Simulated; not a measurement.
# Rb2BSiH8, a composed functional: a self-consistent calculation at fixed positions

Program: an electronic-structure code (development build), plane waves with its own PAW datasets. The cell is a crystal's, with a point defect. It was generated, and needn't be a real material.

## Input

Lengths are in Å, energies in eV and positions fractional. Keys for the starting density, mixing and convergence are left out.

```yaml
crystal:
  lattice:
    - [2.839743, 2.700725, 3.936867]
    - [2.751259, -2.587567, -0.013557]
    - [2.84856, 2.668647, -3.921858]
  atoms:
    - { symbol: Rb, position: [0.995192, 0.00615, 0.000879] }
    - { symbol: Rb, position: [0.497556, 0.998127, 0.500115] }
    - { symbol: B, position: [0.003902, 0.502158, 0.504866] }
    - { symbol: Si, position: [0.506174, 0.498439, 0.99358] }
    - { symbol: H, position: [0.41181, 0.268366, 0.087216] }
    - { symbol: H, position: [0.912126, 0.271086, 0.588794] }
    - { symbol: H, position: [0.410688, 0.738875, 0.076899] }
    - { symbol: H, position: [0.916587, 0.737176, 0.591944] }
    - { symbol: H, position: [0.466053, 0.50425, 0.79397] }
    - { symbol: H, position: [0.967693, 0.51402, 0.294425] }
    - { symbol: H, position: [0.219045, 0.497238, 0.532913] }
    - { symbol: H, position: [0.697965, 0.4852, 0.029532] }
kpoints:
  mp_grid: { grid: [3, 5, 3], shift: [0.0, 0.0, 0.0] }
magnetization:
  spin_polarized: false
scf:
  occupations: { method: fermi_dirac, width: 0.0122 }
  lower_state_search: "off"
hamiltonian:
  pseudopotentials: { kind: paw }
  xc:
    exchange: { pbe: { weight: 1.0, kappa: 1.046, mu: 0.1735 } }
    correlation: pbesol
basis:
  ecutwfc: 420
```

## Result

- Free energy: -7402.3366 eV per cell, -616.8614 eV per atom (its zero depends on the PAW datasets)
- Energy extrapolated to zero smearing: -7402.3348 eV per cell
- Valence electrons: 33
- k-points at the start of the run: 23
- Spin: not polarised

Electrons near each atom are the smooth valence density's integral over a sphere (radii in Å: Rb 1.40, B 1.15, Si 1.40, H 0.66). The spheres may overlap, only waves up to 11 Å⁻¹ are summed, and the values aren't ionic charges.

| Atom | Electrons |
|---|---|
| Rb 1 | 7.56 |
| Rb 2 | 7.57 |
| B 3 | 3.91 |
| Si 4 | 5.80 |
| H 5 | 0.99 |
| H 6 | 0.87 |
| H 7 | 0.98 |
| H 8 | 0.86 |
| H 9 | 1.00 |
| H 10 | 0.82 |
| H 11 | 0.81 |
| H 12 | 1.03 |

Long-wave Fourier components of the smooth valence density, as its integral over the cell times exp(-iG·r), in electrons:

| h k l | d, Å | Re | Im |
|---|---|---|---|
| 1 0 0 | 5.551 | -0.39 | 0.09 |
| 0 0 1 | 5.527 | 0.33 | 0.27 |
| 1 0 -1 | 3.929 | 4.04 | 0.49 |
| 1 0 1 | 3.904 | 3.30 | 0.30 |
| 0 1 0 | 3.770 | 3.27 | -0.13 |
| 0 1 1 | 3.186 | 0.28 | -0.48 |
| 1 1 0 | 3.174 | -0.14 | -0.04 |
| 1 -1 0 | 3.067 | -0.30 | 0.17 |
| 0 1 -1 | 3.048 | 0.36 | -0.13 |
| 1 1 1 | 2.796 | 10.4 | -0.03 |
| 2 0 0 | 2.776 | 11.1 | 2.63 |
| 0 0 2 | 2.764 | 11.1 | -2.37 |
| 1 -1 -1 | 2.731 | 10.9 | -1.98 |
| 1 1 -1 | 2.710 | 10.7 | -2.26 |

This state isn't known to be the ground state.
